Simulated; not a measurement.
# B2Ru3Er, r2SCAN +U: a self-consistent calculation at fixed positions

Program: an electronic-structure code (development build), plane waves with its own PAW datasets. The cell is strained, with displaced atoms. It was generated, and needn't be a real material.

## Input

Lengths are in Å, energies in eV and positions fractional. Keys for the starting density, mixing and convergence are left out.

```yaml
crystal:
  lattice:
    - [2.676753, 4.669373, 0.100453]
    - [-2.736908, 4.704103, 0.038973]
    - [0.033928, 0.044423, 3.044668]
  atoms:
    - { symbol: B, position: [0.340455, 0.387462, 0.942653] }
    - { symbol: B, position: [0.672589, 0.671675, 0.973644] }
    - { symbol: Ru, position: [0.519423, 0.503155, 0.517109] }
    - { symbol: Ru, position: [0.46585, 0.014846, 0.419214] }
    - { symbol: Ru, position: [0.952412, 0.53459, 0.485794] }
    - { symbol: Er, position: [0.014999, 0.972661, 0.004595] }
kpoints:
  mp_grid: { grid: [4, 4, 6], shift: [0.0, 0.5, 0.5] }
magnetization:
  spin_polarized: false
scf:
  occupations: { method: fermi_dirac }
hamiltonian:
  pseudopotentials: { kind: paw }
  xc: r2scan
  hubbard:
    projectors: all-electron-ortho-atomic
    sites:
      - { species: Er, l: f, u_eff: 5.22 }
      - { species: Ru, l: d, u_eff: 1.08 }
basis:
  ecutwfc: 500
```

## Result

- Free energy: -30078.3805 eV per cell, -5013.0634 eV per atom (its zero depends on the PAW datasets)
- Energy extrapolated to zero smearing: -30078.3000 eV per cell
- Valence electrons: 76
- k-points at the start of the run: 48
- Spin: not polarised

Electrons near each atom are the smooth valence density's integral over a sphere (radii in Å: B 1.15, Ru 1.40, Er 1.40). The spheres may overlap, only waves up to 11 Å⁻¹ are summed, and the values aren't ionic charges.

| Atom | Electrons |
|---|---|
| B 1 | 3.19 |
| B 2 | 3.54 |
| Ru 3 | 15.92 |
| Ru 4 | 15.46 |
| Ru 5 | 15.78 |
| Er 6 | 20.20 |

Eigenvalues of the Hubbard occupation matrices (for one spin):

- Ru 3 4d: 0.61 0.70 0.72 0.78 0.83
- Ru 4 4d: 0.62 0.68 0.73 0.79 0.83
- Ru 5 4d: 0.61 0.69 0.74 0.77 0.82
- Er 6 4f: 0.00 0.91 0.97 0.99 0.99 1.00 1.00

Long-wave Fourier components of the smooth valence density, as its integral over the cell times exp(-iG·r), in electrons:

| h k l | d, Å | Re | Im |
|---|---|---|---|
| 0 1 0 | 4.714 | 2.58 | 5.50 |
| 1 1 0 | 4.685 | 3.69 | -2.69 |
| 1 0 0 | 4.660 | 2.80 | 1.01 |
| 0 0 1 | 3.043 | -10.6 | -4.24 |
| 1 2 0 | 2.721 | 6.32 | 2.47 |
| 1 -1 0 | 2.706 | 8.00 | -11.2 |
| 2 1 0 | 2.690 | 7.28 | 0.91 |
| 1 0 1 | 2.589 | 18.8 | -1.37 |
| 1 1 1 | 2.587 | 19.0 | 9.00 |
| 0 1 -1 | 2.562 | 20.7 | 6.22 |
| 0 1 1 | 2.551 | 20.5 | -3.70 |
| 1 1 -1 | 2.518 | 19.8 | -1.26 |
| 1 0 -1 | 2.509 | 19.5 | -4.54 |
| 0 2 0 | 2.357 | 32.4 | -0.62 |

This state isn't known to be the ground state.
